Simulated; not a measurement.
# Na2Er2O4, PBE with spin-orbit coupling: a self-consistent calculation at fixed positions

Program: an electronic-structure code (development build), plane waves with its own PAW datasets. The cell is a known structure type with other elements put in, at an estimated volume. It was generated, and needn't be a real material.

## Input

Lengths are in Å, energies in eV and positions fractional. Keys for the starting density, mixing and convergence are left out.

```yaml
crystal:
  lattice:
    - [3.297813, 0.0, 0.0]
    - [-3.297812, 5.711986, 0.0]
    - [0.0, -1.903992, 5.649124]
  atoms:
    - { symbol: Na, position: [0.5, 0.0, 0.5] }
    - { symbol: Na, position: [0.5, 0.5, 0.5] }
    - { symbol: Er, position: [0.0, 0.0, 0.0], spin: 3, spin_axis: [-0.8396, 0.397, 0.37077] }
    - { symbol: Er, position: [0.0, 0.5, 0.0], spin: 3, spin_axis: [-0.8396, 0.397, 0.37077] }
    - { symbol: O, position: [0.262, 0.262, 0.786] }
    - { symbol: O, position: [0.262, 0.762, 0.786] }
    - { symbol: O, position: [0.738, 0.238, 0.214] }
    - { symbol: O, position: [0.738, 0.738, 0.214] }
kpoints:
  mp_grid: { grid: [6, 4, 3], shift: [0.5, 0.5, 0.5] }
magnetization:
  noncollinear: true
  spin_orbit: true
scf:
  occupations: { method: fermi_dirac }
hamiltonian:
  pseudopotentials: { kind: paw_fr }
  xc: pbe
basis:
  ecutwfc: 420
```

## Result

- Free energy: -29456.5191 eV per cell, -3682.0649 eV per atom (its zero depends on the PAW datasets)
- Energy extrapolated to zero smearing: -29456.5034 eV per cell
- Valence electrons: 86
- k-points at the start of the run: 72 (the crystal's symmetry wasn't imposed)
- Spin: spinor wavefunctions
- Total spin moment of the cell: about (-5.0, 0.7, -0.8) μB

Electrons near each atom are the smooth valence density's integral over a sphere (radii in Å: Na 1.40, Er 1.40, O 0.95). The spheres may overlap, only waves up to 11 Å⁻¹ are summed, and the values aren't ionic charges. The spin moments are the program's own, under a smooth weight round each atom that overlaps its neighbours', so an atom can show some of a neighbour's spin and they needn't add up to the total.

| Atom | Electrons | Spin moment (x, y, z), μB |
|---|---|---|
| Na 1 | 8.37 | 0.00, 0.00, 0.00 |
| Na 2 | 8.37 | 0.00, 0.00, 0.00 |
| Er 3 | 20.20 | -2.25, 0.15, -1.11 |
| Er 4 | 20.20 | -2.44, 0.46, 0.41 |
| O 5 | 5.70 | -0.10, 0.01, 0.00 |
| O 6 | 5.70 | -0.09, 0.01, -0.03 |
| O 7 | 5.70 | -0.09, 0.01, -0.03 |
| O 8 | 5.70 | -0.10, 0.01, 0.00 |

Long-wave Fourier components of the smooth valence density, as the integral over the cell of the density times exp(-iG·r), in electrons:

| h k l | d, Å | Re | Im |
|---|---|---|---|
| 0 0 1 | 5.649 | 27.0 | 0.00 |
| 0 0 2 | 2.825 | 25.0 | 0.00 |
| 0 2 -1 | 2.816 | 13.3 | 0.00 |
| 1 0 0 | 2.816 | 13.3 | 0.00 |
| 1 -2 0 | 2.816 | 13.3 | 0.00 |
| 0 2 0 | 2.706 | 22.9 | 0.00 |
| 1 0 -1 | 2.706 | 22.9 | 0.00 |
| 1 -2 1 | 2.706 | 22.9 | 0.00 |
| 0 2 -2 | 2.368 | 50.4 | 0.00 |
| 1 0 1 | 2.368 | 50.4 | 0.00 |
| 1 -2 -1 | 2.368 | 50.4 | 0.00 |
| 0 2 1 | 2.184 | 5.96 | 0.00 |
| 1 0 -2 | 2.184 | 5.96 | 0.00 |
| 1 -2 2 | 2.184 | 5.96 | 0.00 |

This state isn't known to be the ground state. An open f shell has many self-consistent states, and a run often ends in a higher one.
